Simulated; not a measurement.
# Cu2O4Rb2, r2SCAN: a self-consistent calculation at fixed positions

Program: an electronic-structure code (development build), plane waves with its own PAW datasets. The cell matches entry 1527506 of the Crystallography Open Database, at 1.021 times its volume per atom.

## Input

Lengths are in Å, energies in eV and positions fractional. Keys for the starting density, mixing and convergence are left out.

```yaml
crystal:
  lattice:
    - [2.40683431, 6.05233231, 0.0]
    - [2.40683431, -6.05233231, 0.0]
    - [0.0, 0.0, -5.468247]
  atoms:
    - { symbol: Cu, position: [0.0, 0.0, 0.75] }
    - { symbol: Cu, position: [0.0, 0.0, 0.25] }
    - { symbol: O, position: [0.104, 0.896, 0.0] }
    - { symbol: O, position: [0.896, 0.104, 0.5] }
    - { symbol: O, position: [0.896, 0.104, 0.0] }
    - { symbol: O, position: [0.104, 0.896, 0.5] }
    - { symbol: Rb, position: [0.308, 0.692, 0.75] }
    - { symbol: Rb, position: [0.692, 0.308, 0.25] }
kpoints:
  mp_grid: { grid: [4, 4, 4], shift: [0.5, 0.5, 0.5] }
magnetization:
  spin_polarized: true
scf:
  occupations: { method: fermi_dirac, width: 0.0158 }
hamiltonian:
  pseudopotentials: { kind: paw }
  xc: r2scan
basis:
  ecutwfc: 500
```

## Result

- Free energy: -22091.3861 eV per cell, -2761.4233 eV per atom (its zero depends on the PAW datasets)
- Energy extrapolated to zero smearing: -22091.3861 eV per cell
- Valence electrons: 80
- k-points at the start of the run: 12
- Spin: collinear, with every site's spin moment under 0.01 μB

Electrons near each atom are the smooth valence density's integral over a sphere (radii in Å: Cu 1.40, O 0.95, Rb 1.40). The spheres may overlap, only waves up to 11 Å⁻¹ are summed, and the values aren't ionic charges.

| Atom | Electrons |
|---|---|
| Cu 1 | 19.65 |
| Cu 2 | 19.65 |
| O 3 | 5.63 |
| O 4 | 5.63 |
| O 5 | 5.63 |
| O 6 | 5.63 |
| Rb 7 | 7.50 |
| Rb 8 | 7.50 |

Long-wave Fourier components of the smooth valence density, as its integral over the cell times exp(-iG·r), in electrons:

| h k l | d, Å | Re | Im |
|---|---|---|---|
| 1 -1 0 | 6.052 | 30.2 | 0.00 |
| 0 1 0 | 4.473 | 45.7 | 0.00 |
| 1 0 0 | 4.473 | 45.7 | 0.00 |
| 1 -1 1 | 4.058 | -7.59 | 0.00 |
| 1 -1 -1 | 4.058 | 7.59 | 0.00 |
| 0 1 1 | 3.462 | -9.25 | 0.00 |
| 0 1 -1 | 3.462 | 9.25 | 0.00 |
| 1 0 1 | 3.462 | 9.25 | 0.00 |
| 1 0 -1 | 3.462 | -9.25 | 0.00 |
| 1 -2 0 | 3.092 | 29.8 | 0.00 |
| 2 -1 0 | 3.092 | 29.8 | 0.00 |
| 2 -2 0 | 3.026 | 13.9 | 0.00 |
| 0 0 2 | 2.734 | -17.9 | 0.00 |
| 1 -2 1 | 2.692 | -3.33 | 0.00 |

This state isn't known to be the ground state.
